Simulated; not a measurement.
# Zr4Ru8, r2SCAN: a self-consistent calculation at fixed positions

Program: an electronic-structure code (development build), plane waves with its own PAW datasets. The cell matches entry 1539261 of the Crystallography Open Database, at 0.988 times its volume per atom.

## Input

Lengths are in Å, energies in eV and positions fractional. Keys for the starting density, mixing and convergence are left out.

```yaml
crystal:
  lattice:
    - [5.12095769, 0.0, 0.0]
    - [-2.56047884, 4.43488283, 0.0]
    - [0.0, 0.0, 8.47582746]
  atoms:
    - { symbol: Zr, position: [0.3333, 0.6667, 0.058] }
    - { symbol: Zr, position: [0.6666, 0.3333, 0.558] }
    - { symbol: Zr, position: [0.3333, 0.6667, 0.442] }
    - { symbol: Zr, position: [0.6667, 0.3334, 0.942] }
    - { symbol: Ru, position: [0.833, 0.666, 0.25] }
    - { symbol: Ru, position: [0.167, 0.833, 0.75] }
    - { symbol: Ru, position: [0.334, 0.167, 0.25] }
    - { symbol: Ru, position: [0.167, 0.334, 0.75] }
    - { symbol: Ru, position: [0.833, 0.167, 0.25] }
    - { symbol: Ru, position: [0.666, 0.833, 0.75] }
    - { symbol: Ru, position: [0.0, 0.0, 0.0] }
    - { symbol: Ru, position: [0.0, 0.0, 0.5] }
kpoints:
  mp_grid: { grid: [4, 4, 2], shift: [0.0, 0.0, 0.5] }
magnetization:
  spin_polarized: false
scf:
  occupations: { method: gaussian, width: 0.0347 }
  lower_state_search: "off"
hamiltonian:
  pseudopotentials: { kind: paw }
  xc: r2scan
basis:
  ecutwfc: 500
```

## Result

- Free energy: -63910.0630 eV per cell, -5325.8386 eV per atom (its zero depends on the PAW datasets)
- Energy extrapolated to zero smearing: -63910.0570 eV per cell
- Valence electrons: 176
- k-points at the start of the run: 10
- Spin: not polarised

Electrons near each atom are the smooth valence density's integral over a sphere (radii in Å: Zr 1.40, Ru 1.40). The spheres may overlap, only waves up to 11 Å⁻¹ are summed, and the values aren't ionic charges.

| Atom | Electrons |
|---|---|
| Zr 1 | 10.04 |
| Zr 2 | 10.04 |
| Zr 3 | 10.04 |
| Zr 4 | 10.04 |
| Ru 5 | 15.50 |
| Ru 6 | 15.50 |
| Ru 7 | 15.50 |
| Ru 8 | 15.50 |
| Ru 9 | 15.50 |
| Ru 10 | 15.50 |
| Ru 11 | 15.49 |
| Ru 12 | 15.49 |

Long-wave Fourier components of the smooth valence density, as its integral over the cell times exp(-iG·r), in electrons:

| h k l | d, Å | Re | Im |
|---|---|---|---|
| 1 0 0 | 4.435 | 20.7 | 0.00 |
| 0 1 0 | 4.435 | 20.7 | 0.00 |
| 1 -1 0 | 4.435 | 20.7 | -0.01 |
| 0 0 2 | 4.238 | -24.9 | 0.00 |
| 0 1 1 | 3.929 | -11.0 | 0.00 |
| 0 1 -1 | 3.929 | 11.0 | 0.00 |
| 1 0 1 | 3.929 | 11.0 | 0.00 |
| 1 0 -1 | 3.929 | -11.0 | 0.00 |
| 1 -1 1 | 3.929 | -11.0 | 0.00 |
| 1 -1 -1 | 3.929 | 11.0 | 0.00 |
| 0 1 2 | 3.064 | 1.08 | 0.00 |
| 0 1 -2 | 3.064 | 1.09 | 0.00 |
| 1 0 2 | 3.064 | 1.08 | 0.00 |
| 1 0 -2 | 3.064 | 1.09 | 0.00 |

This state isn't known to be the ground state.
